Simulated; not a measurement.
# BaAu2, HSE06 with spin-orbit coupling: a self-consistent calculation at fixed positions

Program: an electronic-structure code (development build), plane waves with its own PAW datasets. The cell matches entry 1510358 of the Crystallography Open Database, at 1.048 times its volume per atom.

## Input

Lengths are in Å, energies in eV and positions fractional. Keys for the starting density, mixing and convergence are left out.

```yaml
crystal:
  lattice:
    - [4.879314, 0.0, 0.0]
    - [-2.439657, 4.225614, 0.0]
    - [0.0, 0.0, 4.183575]
  atoms:
    - { symbol: Ba, position: [0.0, 0.0, 0.0] }
    - { symbol: Au, position: [0.3333, 0.6667, 0.5] }
    - { symbol: Au, position: [0.6666, 0.3333, 0.5] }
kpoints:
  mp_grid: { grid: [3, 3, 3], shift: [0, 0, 0] }
magnetization:
  noncollinear: true
  spin_orbit: true
scf:
  occupations: { method: fermi_dirac, width: 0.0869 }
hamiltonian:
  pseudopotentials: { kind: paw_fr }
  xc: hse06
basis:
  ecutwfc: 420
```

## Result

The hybrid ran on the mesh above. Its free energy and density were then corrected to a 4×4×4 mesh, by adding the change that a PBE run showed between the two meshes.

- Free energy: -32286.1323 eV per cell, -10762.0441 eV per atom (its zero depends on the PAW datasets)
- Valence electrons: 48
- k-points at the start of the run: 8
- Spin: spinor wavefunctions, with every site's spin moment under 0.01 μB

Electrons near each atom are the smooth valence density's integral over a sphere (radii in Å: Ba 1.40, Au 1.40). The spheres may overlap, only waves up to 11 Å⁻¹ are summed, and the values aren't ionic charges.

| Atom | Electrons |
|---|---|
| Ba 1 | 7.34 |
| Au 2 | 17.85 |
| Au 3 | 17.85 |

Long-wave Fourier components of the smooth valence density, as its integral over the cell times exp(-iG·r), in electrons:

| h k l | d, Å | Re | Im |
|---|---|---|---|
| 0 1 0 | 4.226 | -9.31 | 0.00 |
| 1 0 0 | 4.226 | -9.31 | 0.00 |
| 1 -1 0 | 4.226 | -9.31 | 0.00 |
| 0 0 1 | 4.184 | -24.0 | 0.00 |
| 0 1 1 | 2.973 | 15.0 | 0.00 |
| 0 1 -1 | 2.973 | 15.0 | 0.00 |
| 1 0 1 | 2.973 | 15.0 | 0.00 |
| 1 0 -1 | 2.973 | 15.0 | 0.00 |
| 1 -1 1 | 2.973 | 15.0 | 0.00 |
| 1 -1 -1 | 2.973 | 15.0 | 0.00 |
| 1 1 0 | 2.440 | 20.9 | 0.01 |
| 1 -2 0 | 2.440 | 20.9 | 0.01 |
| 2 -1 0 | 2.440 | 20.9 | 0.01 |
| 0 2 0 | 2.113 | -6.49 | 0.00 |

This state isn't known to be the ground state.
